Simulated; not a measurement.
# O7Be4Te, r2SCAN: a self-consistent calculation at fixed positions

Program: an electronic-structure code (development build), plane waves with its own PAW datasets. The cell is a slab in vacuum. It was generated, and needn't be a real material.

## Input

Lengths are in Å, energies in eV and positions fractional. Keys for the starting density, mixing and convergence are left out.

```yaml
crystal:
  lattice:
    - [5.457119, 0.0, 0.0]
    - [-2.686195, 4.747824, 0.0]
    - [0.0, 0.0, 14.090369]
  atoms:
    - { symbol: O, position: [0.955834, 0.08277, 0.185782] }
    - { symbol: O, position: [0.737165, 0.211816, 0.026602] }
    - { symbol: O, position: [0.917047, 0.512899, 0.16208] }
    - { symbol: O, position: [0.418727, 0.517829, 0.187496] }
    - { symbol: O, position: [0.29894, 0.255936, 0.023582] }
    - { symbol: O, position: [0.788652, 0.736943, 0.008564] }
    - { symbol: O, position: [0.432431, 0.026762, 0.186858] }
    - { symbol: Be, position: [0.812801, 0.745293, 0.132558] }
    - { symbol: Be, position: [0.258935, 0.21548, 0.141588] }
    - { symbol: Be, position: [0.934271, 0.032545, 0.293351] }
    - { symbol: Be, position: [0.791309, 0.207962, 0.146984] }
    - { symbol: Te, position: [0.244008, 0.713672, 0.25661] }
kpoints:
  mp_grid: { grid: [4, 4, 1], shift: [0.0, 0.0, 0.0] }
magnetization:
  spin_polarized: false
scf:
  occupations: { method: fermi_dirac }
  lower_state_search: "off"
hamiltonian:
  pseudopotentials: { kind: paw }
  xc: r2scan
basis:
  ecutwfc: 500
```

## Result

- Free energy: -11337.8151 eV per cell, -944.8179 eV per atom (its zero depends on the PAW datasets)
- Energy extrapolated to zero smearing: -11337.7137 eV per cell
- Valence electrons: 66
- k-points at the start of the run: 10
- Spin: not polarised

Electrons near each atom are the smooth valence density's integral over a sphere (radii in Å: O 0.95, Be 1.31, Te 1.40). The spheres may overlap, only waves up to 11 Å⁻¹ are summed, and the values aren't ionic charges.

| Atom | Electrons |
|---|---|
| O 1 | 6.03 |
| O 2 | 5.26 |
| O 3 | 5.85 |
| O 4 | 5.78 |
| O 5 | 5.28 |
| O 6 | 5.25 |
| O 7 | 5.88 |
| Be 8 | 2.89 |
| Be 9 | 4.33 |
| Be 10 | 2.36 |
| Be 11 | 5.17 |
| Te 12 | 14.56 |

Long-wave Fourier components of the smooth valence density, as the integral over the cell of the density times exp(-iG·r), in electrons:

| h k l | d, Å | Re | Im |
|---|---|---|---|
| 0 0 1 | 14.090 | 30.3 | -44.8 |
| 0 0 2 | 7.045 | -14.0 | -23.8 |
| 1 0 0 | 4.750 | 1.47 | -6.23 |
| 0 1 0 | 4.748 | -1.48 | 3.01 |
| 1 -1 0 | 4.713 | -5.91 | 1.38 |
| 0 0 3 | 4.697 | -6.11 | 11.3 |
| 1 0 1 | 4.501 | -11.2 | 4.96 |
| 1 0 -1 | 4.501 | 11.5 | 7.67 |
| 0 1 1 | 4.499 | 6.67 | -5.26 |
| 0 1 -1 | 4.499 | -7.28 | -8.62 |
| 1 -1 1 | 4.470 | 8.37 | 7.79 |
| 1 -1 -1 | 4.470 | 1.26 | -13.0 |
| 1 0 2 | 3.938 | 1.55 | 16.1 |
| 1 0 -2 | 3.938 | -2.95 | 17.4 |

This state isn't known to be the ground state.
